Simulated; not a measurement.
# ErB2, PBE: a self-consistent calculation at fixed positions

Program: an electronic-structure code (development build), plane waves with its own PAW datasets. The cell is strained, with displaced atoms. It was generated, and needn't be a real material.

## Input

Lengths are in Å, energies in eV and positions fractional. Keys for the starting density, mixing and convergence are left out.

```yaml
crystal:
  lattice:
    - [1.648802, 2.904943, 0.028688]
    - [-1.601964, 2.877901, -0.000484]
    - [0.033708, 0.018815, 3.713464]
  atoms:
    - { symbol: Er, position: [0.980172, 0.010307, 0.955128] }
    - { symbol: B, position: [0.375405, 0.274632, 0.485587] }
    - { symbol: B, position: [0.646163, 0.717415, 0.49914] }
kpoints:
  mp_grid: { grid: [6, 6, 5], shift: [0.5, 0.0, 0.0] }
magnetization:
  spin_polarized: false
scf:
  occupations: { method: fermi_dirac }
  lower_state_search: "off"
hamiltonian:
  pseudopotentials: { kind: paw }
  xc: pbe
basis:
  ecutwfc: 420
```

## Result

- Free energy: -12398.6077 eV per cell, -4132.8692 eV per atom (its zero depends on the PAW datasets)
- Energy extrapolated to zero smearing: -12398.3673 eV per cell
- Valence electrons: 28
- k-points at the start of the run: 90
- Spin: not polarised

Electrons near each atom are the smooth valence density's integral over a sphere (radii in Å: Er 1.40, B 1.15). The spheres may overlap, only waves up to 11 Å⁻¹ are summed, and the values aren't ionic charges.

| Atom | Electrons |
|---|---|
| Er 1 | 20.31 |
| B 2 | 3.10 |
| B 3 | 3.11 |

Long-wave Fourier components of the smooth valence density, as its integral over the cell times exp(-iG·r), in electrons:

| h k l | d, Å | Re | Im |
|---|---|---|---|
| 0 0 1 | 3.713 | 12.1 | 4.44 |
| 1 1 0 | 2.891 | 12.4 | 0.93 |
| 1 0 0 | 2.853 | 12.2 | 1.88 |
| 0 1 0 | 2.814 | 13.5 | -0.92 |
| 1 1 1 | 2.292 | 12.1 | 3.91 |
| 1 0 1 | 2.285 | 11.8 | 4.58 |
| 1 1 -1 | 2.270 | 12.3 | -2.63 |
| 0 1 -1 | 2.254 | 11.1 | -3.91 |
| 1 0 -1 | 2.240 | 12.4 | -1.91 |
| 0 1 1 | 2.231 | 11.3 | 2.45 |
| 0 0 2 | 1.856 | 8.47 | 4.98 |
| 2 1 0 | 1.670 | 8.22 | 1.42 |
| 1 2 0 | 1.646 | 7.88 | -0.04 |
| 1 -1 0 | 1.625 | 7.55 | 1.43 |

This state isn't known to be the ground state.
